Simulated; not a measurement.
# Cs2Tm2Cd2Au6, a composed functional +U: a self-consistent calculation at fixed positions

Program: an electronic-structure code (development build), plane waves with its own PAW datasets. The cell is a known structure type with other elements put in, then strained and with its atoms displaced. It was generated, and needn't be a real material.

## Input

Lengths are in Å, energies in eV and positions fractional. Keys for the starting density, mixing and convergence are left out.

```yaml
crystal:
  lattice:
    - [4.02821, 0.034732, 0.01436]
    - [1.948552, -7.4554, -0.142703]
    - [-0.037682, -0.208396, -10.510142]
  atoms:
    - { symbol: Cs, position: [0.230628, 0.496016, 0.275625] }
    - { symbol: Cs, position: [0.746895, 0.507641, 0.752247] }
    - { symbol: Tm, position: [0.946954, 0.988796, 0.472184] }
    - { symbol: Tm, position: [0.983517, 0.000357, 0.995382] }
    - { symbol: Cd, position: [0.444349, 0.0833, 0.758475] }
    - { symbol: Cd, position: [0.5366, 0.926844, 0.258561] }
    - { symbol: Au, position: [0.346119, 0.259063, 0.547832] }
    - { symbol: Au, position: [0.65426, 0.733949, 0.04453] }
    - { symbol: Au, position: [0.601791, 0.762561, 0.449251] }
    - { symbol: Au, position: [0.382201, 0.228747, 0.94044] }
    - { symbol: Au, position: [0.070369, 0.873882, 0.742751] }
    - { symbol: Au, position: [0.926723, 0.141141, 0.235314] }
kpoints:
  mp_grid: { grid: [5, 3, 2], shift: [0.5, 0.5, 0.5] }
magnetization:
  spin_polarized: false
scf:
  occupations: { method: methfessel_paxton, width: 0.2082 }
hamiltonian:
  pseudopotentials: { kind: paw }
  xc: { exchange: r2scan, correlation: pbesol }
  hubbard:
    projectors: all-electron-ortho-atomic
    sites: [{ species: Au, l: d, u_eff: 3.11 }]
basis:
  ecutwfc: 500
```

## Result

- Free energy: -132873.8316 eV per cell, -11072.8193 eV per atom (its zero depends on the PAW datasets)
- Energy extrapolated to zero smearing: -132873.7958 eV per cell
- Valence electrons: 218
- k-points at the start of the run: 15
- Spin: not polarised

Electrons near each atom are the smooth valence density's integral over a sphere (radii in Å: Cs 1.40, Tm 1.40, Cd 1.40, Au 1.40). The spheres may overlap, only waves up to 11 Å⁻¹ are summed, and the values aren't ionic charges.

| Atom | Electrons |
|---|---|
| Cs 1 | 6.72 |
| Cs 2 | 6.72 |
| Tm 3 | 21.11 |
| Tm 4 | 21.06 |
| Cd 5 | 19.38 |
| Cd 6 | 19.24 |
| Au 7 | 17.95 |
| Au 8 | 17.92 |
| Au 9 | 18.21 |
| Au 10 | 18.22 |
| Au 11 | 18.05 |
| Au 12 | 18.10 |

Eigenvalues of the Hubbard occupation matrices (for one spin):

- Au 7 5d: 0.98 0.98 0.98 0.99 0.99
- Au 8 5d: 0.98 0.98 0.98 0.99 0.99
- Au 9 5d: 0.97 0.97 0.98 0.98 0.99
- Au 10 5d: 0.97 0.97 0.98 0.98 0.99
- Au 11 5d: 0.98 0.98 0.98 0.99 0.99
- Au 12 5d: 0.97 0.98 0.98 0.99 0.99

Long-wave Fourier components of the smooth valence density, as its integral over the cell times exp(-iG·r), in electrons:

| h k l | d, Å | Re | Im |
|---|---|---|---|
| 0 0 1 | 10.504 | -0.24 | -1.72 |
| 0 1 0 | 7.468 | 84.9 | -0.48 |
| 0 1 1 | 6.204 | 14.5 | -5.18 |
| 0 1 -1 | 5.975 | -10.8 | -1.60 |
| 0 0 2 | 5.252 | 12.1 | 12.1 |
| 0 1 2 | 4.379 | -2.73 | 13.7 |
| 0 1 -2 | 4.218 | -1.18 | -5.30 |
| 1 0 0 | 3.906 | -7.12 | 5.17 |
| 1 1 0 | 3.872 | -13.1 | 4.95 |
| 0 2 0 | 3.734 | 2.96 | -1.26 |
| 1 0 -1 | 3.681 | -23.0 | 5.28 |
| 1 0 1 | 3.641 | 28.1 | -0.15 |
| 1 1 1 | 3.638 | -17.0 | -7.52 |
| 1 1 -1 | 3.628 | 19.5 | -1.84 |

This state isn't known to be the ground state.
